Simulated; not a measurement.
# Ir2P6, a composed functional: a self-consistent calculation at fixed positions

Program: an electronic-structure code (development build), plane waves with its own PAW datasets. The cell is a known structure type with other elements put in, at an estimated volume. It was generated, and needn't be a real material.

## Input

Lengths are in Å, energies in eV and positions fractional. Keys for the starting density, mixing and convergence are left out.

```yaml
crystal:
  lattice:
    - [0.0, -3.16716181, 4.66754729]
    - [2.56649741, -1.85578648, -4.66754729]
    - [3.63200322, 1.85578648, 4.66754729]
  atoms:
    - { symbol: Ir, position: [0.0, 0.0, 0.0] }
    - { symbol: Ir, position: [0.5, 0.5, 0.5] }
    - { symbol: P, position: [0.417, 0.917, 0.75] }
    - { symbol: P, position: [0.083, 0.25, 0.75] }
    - { symbol: P, position: [0.75, 0.583, 0.75] }
    - { symbol: P, position: [0.583, 0.083, 0.25] }
    - { symbol: P, position: [0.917, 0.75, 0.25] }
    - { symbol: P, position: [0.25, 0.417, 0.25] }
kpoints:
  mp_grid: { grid: [4, 4, 4], shift: [0.0, 0.0, 0.0] }
magnetization:
  spin_polarized: false
scf:
  occupations: { method: cold, width: 0.0436 }
  lower_state_search: "off"
hamiltonian:
  pseudopotentials: { kind: paw }
  xc: { exchange: b88, correlation: pbe }
basis:
  ecutwfc: 420
```

## Result

- Free energy: -28499.6459 eV per cell, -3562.4557 eV per atom (its zero depends on the PAW datasets)
- Energy extrapolated to zero smearing: -28499.6444 eV per cell
- Valence electrons: 64
- k-points at the start of the run: 13
- Spin: not polarised

Electrons near each atom are the smooth valence density's integral over a sphere (radii in Å: Ir 1.40, P 1.39). The spheres may overlap, only waves up to 11 Å⁻¹ are summed, and the values aren't ionic charges.

| Atom | Electrons |
|---|---|
| Ir 1 | 16.67 |
| Ir 2 | 16.67 |
| P 3 | 4.54 |
| P 4 | 4.54 |
| P 5 | 4.54 |
| P 6 | 4.54 |
| P 7 | 4.54 |
| P 8 | 4.54 |

Long-wave Fourier components of the smooth valence density, as its integral over the cell times exp(-iG·r), in electrons:

| h k l | d, Å | Re | Im |
|---|---|---|---|
| 0 1 -1 | 4.156 | 25.2 | 0.00 |
| 1 0 1 | 4.156 | 25.2 | 0.00 |
| 1 -1 0 | 4.156 | 25.2 | 0.00 |
| 0 1 1 | 3.074 | 20.4 | 0.00 |
| 1 0 -1 | 3.074 | 20.4 | 0.00 |
| 1 -1 2 | 3.074 | 20.4 | 0.00 |
| 1 1 0 | 2.820 | 14.3 | 0.00 |
| 1 -2 1 | 2.820 | 14.3 | 0.00 |
| 2 -1 1 | 2.820 | 14.3 | 0.00 |
| 0 0 2 | 2.637 | 10.1 | 0.00 |
| 1 1 1 | 2.487 | 5.13 | 0.00 |
| 1 1 -1 | 2.487 | -5.13 | 0.00 |
| 1 -2 0 | 2.487 | -5.13 | 0.00 |
| 1 -2 2 | 2.487 | 5.13 | 0.00 |

This state isn't known to be the ground state.
